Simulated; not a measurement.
# Co2Pr2Al, PBE: a self-consistent calculation at fixed positions

Program: an electronic-structure code (development build), plane waves with its own PAW datasets. The cell is disordered. It was generated, and needn't be a real material.

## Input

Lengths are in Å, energies in eV and positions fractional. Keys for the starting density, mixing and convergence are left out.

```yaml
crystal:
  lattice:
    - [6.143791, 0.103972, 0.433394]
    - [-0.704112, 4.236938, -1.021854]
    - [0.093548, -0.222024, 4.42327]
  atoms:
    - { symbol: Co, position: [0.938497, 0.047169, 0.111596] }
    - { symbol: Co, position: [0.56851, 0.872485, 0.710643] }
    - { symbol: Pr, position: [0.866195, 0.435909, 0.71683] }
    - { symbol: Pr, position: [0.341579, 0.423223, 0.005104] }
    - { symbol: Al, position: [0.554795, 0.057972, 0.272151] }
kpoints:
  mp_grid: { grid: [3, 4, 4], shift: [0.0, 0.5, 0.5] }
magnetization:
  spin_polarized: false
scf:
  occupations: { method: fermi_dirac }
  lower_state_search: "off"
hamiltonian:
  pseudopotentials: { kind: paw }
  xc: pbe
basis:
  ecutwfc: 420
```

## Result

- Free energy: -24656.9856 eV per cell, -4931.3971 eV per atom (its zero depends on the PAW datasets)
- Energy extrapolated to zero smearing: -24656.6101 eV per cell
- Valence electrons: 63
- k-points at the start of the run: 24
- Spin: not polarised

Electrons near each atom are the smooth valence density's integral over a sphere (radii in Å: Co 1.39, Pr 1.40, Al 1.40). The spheres may overlap, only waves up to 11 Å⁻¹ are summed, and the values aren't ionic charges.

| Atom | Electrons |
|---|---|
| Co 1 | 16.53 |
| Co 2 | 16.71 |
| Pr 3 | 10.54 |
| Pr 4 | 10.53 |
| Al 5 | 2.42 |

Long-wave Fourier components of the smooth valence density, as the integral over the cell of the density times exp(-iG·r), in electrons:

| h k l | d, Å | Re | Im |
|---|---|---|---|
| 1 0 0 | 6.074 | -0.46 | 12.2 |
| 0 0 1 | 4.244 | 13.9 | 11.1 |
| 0 1 0 | 4.193 | 10.6 | -1.32 |
| 1 -1 0 | 3.701 | 4.85 | 22.2 |
| 1 0 1 | 3.560 | 0.96 | -19.1 |
| 0 1 -1 | 3.498 | 12.6 | -2.07 |
| 1 0 -1 | 3.403 | 15.0 | 10.6 |
| 1 -1 1 | 3.260 | 11.5 | -8.87 |
| 1 1 0 | 3.245 | -1.02 | -2.95 |
| 2 0 0 | 3.037 | 14.9 | 9.73 |
| 1 1 -1 | 2.845 | 2.73 | 28.2 |
| 0 1 1 | 2.644 | -5.45 | -9.93 |
| 2 -1 0 | 2.642 | 3.17 | -10.4 |
| 2 0 1 | 2.528 | 12.3 | 12.7 |

This state isn't known to be the ground state. Spin polarisation was switched off, and a magnetic state may lie much lower.
